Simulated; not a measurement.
# Zn2Al4O8, r2SCAN: a self-consistent calculation at fixed positions

Program: an electronic-structure code (development build), plane waves with its own PAW datasets. The cell is disordered. It was generated, and needn't be a real material.

## Input

Lengths are in Å, energies in eV and positions fractional. Keys for the starting density, mixing and convergence are left out.

```yaml
crystal:
  lattice:
    - [6.384279, -1.350683, -0.265886]
    - [1.165178, 4.677709, 0.912104]
    - [-0.026684, 0.094839, 4.657156]
  atoms:
    - { symbol: Zn, position: [0.780946, 0.35585, 0.644023] }
    - { symbol: Zn, position: [0.627603, 0.651171, 0.151183] }
    - { symbol: Al, position: [0.501843, 0.166877, 0.993399] }
    - { symbol: Al, position: [0.921617, 0.843898, 0.457512] }
    - { symbol: Al, position: [0.995313, 0.620025, 0.004943] }
    - { symbol: Al, position: [0.363603, 0.519095, 0.533035] }
    - { symbol: O, position: [0.226094, 0.965882, 0.600792] }
    - { symbol: O, position: [0.11037, 0.320437, 0.754692] }
    - { symbol: O, position: [0.032113, 0.055462, 0.042417] }
    - { symbol: O, position: [0.272695, 0.88588, 0.197327] }
    - { symbol: O, position: [0.145324, 0.260474, 0.30911] }
    - { symbol: O, position: [0.631602, 0.811696, 0.676384] }
    - { symbol: O, position: [0.526797, 0.141301, 0.468151] }
    - { symbol: O, position: [0.320242, 0.658274, 0.943292] }
kpoints:
  mp_grid: { grid: [3, 4, 4], shift: [0.5, 0.5, 0.0] }
magnetization:
  spin_polarized: false
scf:
  occupations: { method: fermi_dirac, width: 0.0458 }
  lower_state_search: "off"
hamiltonian:
  pseudopotentials: { kind: paw }
  xc: r2scan
basis:
  ecutwfc: 500
```

## Result

- Free energy: -13337.8281 eV per cell, -952.7020 eV per atom (its zero depends on the PAW datasets)
- Energy extrapolated to zero smearing: -13337.8078 eV per cell
- Valence electrons: 84
- k-points at the start of the run: 24
- Spin: not polarised

Electrons near each atom are the smooth valence density's integral over a sphere (radii in Å: Zn 1.40, Al 1.40, O 0.95). The spheres may overlap, only waves up to 11 Å⁻¹ are summed, and the values aren't ionic charges.

| Atom | Electrons |
|---|---|
| Zn 1 | 11.33 |
| Zn 2 | 11.50 |
| Al 3 | 1.98 |
| Al 4 | 2.12 |
| Al 5 | 2.19 |
| Al 6 | 2.14 |
| O 7 | 5.41 |
| O 8 | 5.55 |
| O 9 | 5.52 |
| O 10 | 5.52 |
| O 11 | 5.51 |
| O 12 | 5.53 |
| O 13 | 5.55 |
| O 14 | 5.57 |

Long-wave Fourier components of the smooth valence density, as the integral over the cell of the density times exp(-iG·r), in electrons:

| h k l | d, Å | Re | Im |
|---|---|---|---|
| 1 0 0 | 6.518 | -3.48 | -2.20 |
| 0 1 0 | 4.800 | 0.69 | -0.64 |
| 0 0 1 | 4.553 | -2.04 | 2.32 |
| 1 1 0 | 3.938 | 1.76 | -26.3 |
| 1 0 -1 | 3.837 | 7.57 | -9.71 |
| 1 -1 0 | 3.796 | 2.77 | 1.92 |
| 0 1 1 | 3.705 | 3.82 | 9.82 |
| 1 0 1 | 3.636 | -3.26 | -0.89 |
| 2 0 0 | 3.259 | -10.8 | -17.8 |
| 1 -1 -1 | 3.245 | 14.1 | 21.2 |
| 1 1 1 | 3.198 | 5.57 | -1.53 |
| 0 1 -1 | 3.009 | -10.5 | 16.2 |
| 1 1 -1 | 2.799 | 9.15 | -3.48 |
| 2 1 0 | 2.746 | 4.94 | -5.61 |

This state isn't known to be the ground state.
